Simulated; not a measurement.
# MnSnIrEuSe, a composed functional: a self-consistent calculation at fixed positions

Program: an electronic-structure code (development build), plane waves with its own PAW datasets. The cell is a stack of two films. It was generated, and needn't be a real material.

## Input

Lengths are in Å, energies in eV and positions fractional. Keys for the starting density, mixing and convergence are left out.

```yaml
crystal:
  lattice:
    - [4.519609, 0.001359, 0.001951]
    - [2.260981, 3.907071, -0.006099]
    - [0.003472, -0.014537, 8.047236]
  atoms:
    - { symbol: Mn, position: [0.051112, 0.173712, 0.114894], spin: 4.5 }
    - { symbol: Sn, position: [0.47369, 0.489336, 0.225697] }
    - { symbol: Ir, position: [0.775578, 0.812306, 0.322875], spin: 1.0 }
    - { symbol: Eu, position: [0.137859, 0.863667, 0.575267], spin: 7.0 }
    - { symbol: Se, position: [0.825933, 0.519922, 0.819994] }
kpoints:
  mp_grid: { grid: [5, 5, 3], shift: [0.5, 0.0, 0.0] }
magnetization:
  spin_polarized: true
scf:
  occupations: { method: cold, width: 0.0861 }
hamiltonian:
  pseudopotentials: { kind: paw }
  xc: { exchange: r2scan, correlation: pbe }
basis:
  ecutwfc: 500
```

## Result

- Free energy: -36145.9764 eV per cell, -7229.1953 eV per atom (its zero depends on the PAW datasets)
- Energy extrapolated to zero smearing: -36145.9774 eV per cell
- Valence electrons: 79
- k-points at the start of the run: 38
- Spin: collinear
- Total spin moment of the cell: about 2.5 μB

Electrons near each atom are the smooth valence density's integral over a sphere (radii in Å: Mn 1.40, Sn 1.40, Ir 1.40, Eu 1.40, Se 1.40). The spheres may overlap, only waves up to 11 Å⁻¹ are summed, and the values aren't ionic charges. The spin moments are the program's own, from other spheres that don't overlap.

| Atom | Electrons | Spin moment, μB |
|---|---|---|
| Mn 1 | 13.92 | -4.08 |
| Sn 2 | 12.47 | 0.07 |
| Ir 3 | 15.97 | -0.15 |
| Eu 4 | 14.74 | 6.60 |
| Se 5 | 14.94 | -0.01 |

Long-wave Fourier components of the smooth valence density, as its integral over the cell times exp(-iG·r), in electrons:

| h k l | d, Å | Re | Im |
|---|---|---|---|
| 0 0 1 | 8.047 | -1.67 | -15.3 |
| 0 0 2 | 4.024 | -17.0 | -4.42 |
| 1 1 0 | 3.913 | 5.47 | -13.3 |
| 1 0 0 | 3.911 | 16.8 | 9.32 |
| 0 1 0 | 3.906 | -4.61 | 10.8 |
| 1 0 1 | 3.521 | 2.26 | 12.6 |
| 1 1 -1 | 3.521 | -14.8 | -12.2 |
| 0 1 -1 | 3.519 | -8.24 | -13.2 |
| 1 1 1 | 3.518 | 3.56 | -17.2 |
| 1 0 -1 | 3.514 | 1.26 | -4.33 |
| 0 1 1 | 3.509 | -13.7 | -24.8 |
| 1 0 2 | 2.808 | -15.5 | -21.7 |
| 0 1 -2 | 2.808 | 26.9 | 9.66 |
| 1 1 -2 | 2.807 | 13.6 | 21.7 |

This state isn't known to be the ground state.
